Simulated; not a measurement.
# Cu3Cl8Ca8O8, a composed functional: a self-consistent calculation at fixed positions

Program: an electronic-structure code (development build), plane waves with its own PAW datasets. The cell is a crystal's, with a point defect. It was generated, and needn't be a real material.

## Input

Lengths are in Å, energies in eV and positions fractional. Keys for the starting density, mixing and convergence are left out.

```yaml
crystal:
  lattice:
    - [1.943674, 1.933261, 7.525245]
    - [7.756352, 0.013194, 0.001326]
    - [3.89137, 7.752657, -0.006081]
  atoms:
    - { symbol: Cu, position: [0.968105, 0.103294, 0.261957] }
    - { symbol: Cu, position: [0.008271, 0.363898, 0.768181] }
    - { symbol: Cu, position: [0.969251, 0.883352, 0.75185] }
    - { symbol: Cl, position: [0.648498, 0.36336, 0.894005] }
    - { symbol: Cl, position: [0.646423, 0.928863, 0.831858] }
    - { symbol: Cl, position: [0.632695, 0.169551, 0.312291] }
    - { symbol: Cl, position: [0.66066, 0.64445, 0.337402] }
    - { symbol: Cl, position: [0.365217, 0.328381, 0.68187] }
    - { symbol: Cl, position: [0.339689, 0.844956, 0.666134] }
    - { symbol: Cl, position: [0.354062, 0.117413, 0.146881] }
    - { symbol: Cl, position: [0.365352, 0.563319, 0.179496] }
    - { symbol: Ca, position: [0.220198, 0.475323, 0.951459] }
    - { symbol: Ca, position: [0.180557, 0.996406, 0.978927] }
    - { symbol: Ca, position: [0.202395, 0.210957, 0.453814] }
    - { symbol: Ca, position: [0.203192, 0.720107, 0.438704] }
    - { symbol: Ca, position: [0.836764, 0.22353, 0.559678] }
    - { symbol: Ca, position: [0.774531, 0.741314, 0.584945] }
    - { symbol: Ca, position: [0.776198, 0.049533, 0.047587] }
    - { symbol: Ca, position: [0.771659, 0.513789, 0.055092] }
    - { symbol: O, position: [0.959516, 0.373355, 0.252971] }
    - { symbol: O, position: [0.980207, 0.898736, 0.2514] }
    - { symbol: O, position: [0.995095, 0.128233, 0.759891] }
    - { symbol: O, position: [0.97761, 0.605027, 0.76667] }
    - { symbol: O, position: [0.980578, 0.237395, 0.017091] }
    - { symbol: O, position: [0.003252, 0.724268, 0.012216] }
    - { symbol: O, position: [0.995919, 0.002185, 0.461698] }
    - { symbol: O, position: [0.983004, 0.490335, 0.509945] }
kpoints:
  mp_grid: { grid: [3, 3, 3], shift: [0.0, 0.5, 0.5] }
magnetization:
  spin_polarized: false
scf:
  occupations: { method: methfessel_paxton, width: 0.0304 }
  lower_state_search: "off"
hamiltonian:
  pseudopotentials: { kind: paw }
  xc:
    exchange: { pbe: { weight: 1.0, kappa: 0.881, mu: 0.2281 } }
    correlation: { pbe: { weight: 1.0, beta: 0.0579 } }
basis:
  ecutwfc: 420
```

## Result

- Free energy: -47710.4468 eV per cell, -1767.0536 eV per atom (its zero depends on the PAW datasets)
- Energy extrapolated to zero smearing: -47710.4468 eV per cell
- Valence electrons: 241
- k-points at the start of the run: 14
- Spin: not polarised

Electrons near each atom are the smooth valence density's integral over a sphere (radii in Å: Cu 1.40, Cl 1.28, Ca 1.40, O 0.95). The spheres may overlap, only waves up to 11 Å⁻¹ are summed, and the values aren't ionic charges.

| Atom | Electrons |
|---|---|
| Cu 1 | 21.04 |
| Cu 2 | 19.48 |
| Cu 3 | 18.70 |
| Cl 4 | 6.37 |
| Cl 5 | 6.29 |
| Cl 6 | 6.31 |
| Cl 7 | 6.22 |
| Cl 8 | 6.24 |
| Cl 9 | 6.25 |
| Cl 10 | 6.29 |
| Cl 11 | 6.25 |
| Ca 12 | 8.42 |
| Ca 13 | 8.57 |
| Ca 14 | 8.42 |
| Ca 15 | 8.38 |
| Ca 16 | 8.76 |
| Ca 17 | 8.44 |
| Ca 18 | 8.69 |
| Ca 19 | 8.55 |
| O 20 | 5.55 |
| O 21 | 5.81 |
| O 22 | 5.71 |
| O 23 | 5.69 |
| O 24 | 5.76 |
| O 25 | 5.48 |
| O 26 | 5.87 |
| O 27 | 5.54 |

Long-wave Fourier components of the smooth valence density, as its integral over the cell times exp(-iG·r), in electrons:

| h k l | d, Å | Re | Im |
|---|---|---|---|
| 1 0 0 | 7.527 | 87.8 | 11.3 |
| 0 0 1 | 7.505 | 6.42 | 14.3 |
| 0 1 0 | 6.880 | 16.4 | -21.5 |
| 0 1 1 | 6.564 | -14.6 | -17.9 |
| 1 0 1 | 6.127 | -1.56 | 20.1 |
| 1 1 1 | 6.015 | -9.18 | -19.7 |
| 1 1 0 | 5.398 | 17.5 | -8.09 |
| 1 -1 0 | 4.809 | 16.7 | 17.5 |
| 1 0 -1 | 4.758 | -3.11 | -14.4 |
| 1 -1 -1 | 4.300 | -7.58 | 5.26 |
| 0 1 -1 | 4.281 | 6.51 | 4.92 |
| 1 1 2 | 4.208 | -10.4 | 4.24 |
| 0 1 2 | 4.056 | -10.9 | 6.43 |
| 2 1 1 | 3.853 | -8.31 | -19.9 |

This state isn't known to be the ground state.
